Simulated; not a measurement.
# B3BiN6, PBE: a self-consistent calculation at fixed positions

Program: an electronic-structure code (development build), plane waves with its own PAW datasets. The cell is a known structure type with other elements put in, then strained and with its atoms displaced. It was generated, and needn't be a real material.

## Input

Lengths are in Å, energies in eV and positions fractional. Keys for the starting density, mixing and convergence are left out.

```yaml
crystal:
  lattice:
    - [3.639529, 2.557748, 0.014791]
    - [3.644975, -2.565509, 0.007956]
    - [1.773779, -0.010491, -6.361365]
  atoms:
    - { symbol: B, position: [0.727816, 0.260595, 0.500853] }
    - { symbol: B, position: [0.303047, 0.179278, 0.309538] }
    - { symbol: B, position: [0.800311, 0.689437, 0.694142] }
    - { symbol: Bi, position: [0.025256, 0.003653, 0.981429] }
    - { symbol: "N", position: [0.386784, 0.317135, 0.424873] }
    - { symbol: "N", position: [0.660307, 0.601135, 0.555649] }
    - { symbol: "N", position: [0.509776, 0.083178, 0.111659] }
    - { symbol: "N", position: [0.911049, 0.481482, 0.89374] }
    - { symbol: "N", position: [0.838665, 0.064213, 0.673278] }
    - { symbol: "N", position: [0.987323, 0.208495, 0.311598] }
kpoints:
  mp_grid: { grid: [4, 4, 3], shift: [0.5, 0.5, 0.5] }
magnetization:
  spin_polarized: false
scf:
  occupations: { method: fermi_dirac }
  lower_state_search: "off"
hamiltonian:
  pseudopotentials: { kind: paw }
  xc: pbe
basis:
  ecutwfc: 420
```

## Result

- Free energy: -15159.9116 eV per cell, -1515.9912 eV per atom (its zero depends on the PAW datasets)
- Energy extrapolated to zero smearing: -15159.7782 eV per cell
- Valence electrons: 54
- k-points at the start of the run: 24
- Spin: not polarised

Electrons near each atom are the smooth valence density's integral over a sphere (radii in Å: B 1.15, Bi 1.40, N 1.02). The spheres may overlap, only waves up to 11 Å⁻¹ are summed, and the values aren't ionic charges.

| Atom | Electrons |
|---|---|
| B 1 | 4.76 |
| B 2 | 5.30 |
| B 3 | 3.93 |
| Bi 4 | 12.92 |
| N 5 | 5.10 |
| N 6 | 4.97 |
| N 7 | 4.76 |
| N 8 | 4.89 |
| N 9 | 5.07 |
| N 10 | 5.11 |

Long-wave Fourier components of the smooth valence density, as its integral over the cell times exp(-iG·r), in electrons:

| h k l | d, Å | Re | Im |
|---|---|---|---|
| 0 0 1 | 6.367 | 3.16 | 0.63 |
| 0 1 0 | 4.142 | 9.44 | -11.4 |
| 1 0 0 | 4.136 | 10.1 | 7.15 |
| 0 1 1 | 3.755 | 2.97 | -0.06 |
| 1 0 1 | 3.742 | 2.51 | 1.79 |
| 1 1 0 | 3.511 | 4.28 | -3.62 |
| 1 1 1 | 3.492 | 3.54 | 2.00 |
| 1 0 -1 | 3.247 | 18.1 | -8.26 |
| 0 1 -1 | 3.244 | 17.6 | 5.03 |
| 0 0 2 | 3.183 | 9.11 | 2.14 |
| 1 1 -1 | 2.779 | 1.68 | -3.72 |
| 1 1 2 | 2.750 | 8.56 | -1.00 |
| 0 1 2 | 2.743 | 6.48 | -3.65 |
| 1 0 2 | 2.735 | 6.56 | 6.24 |

This state isn't known to be the ground state.
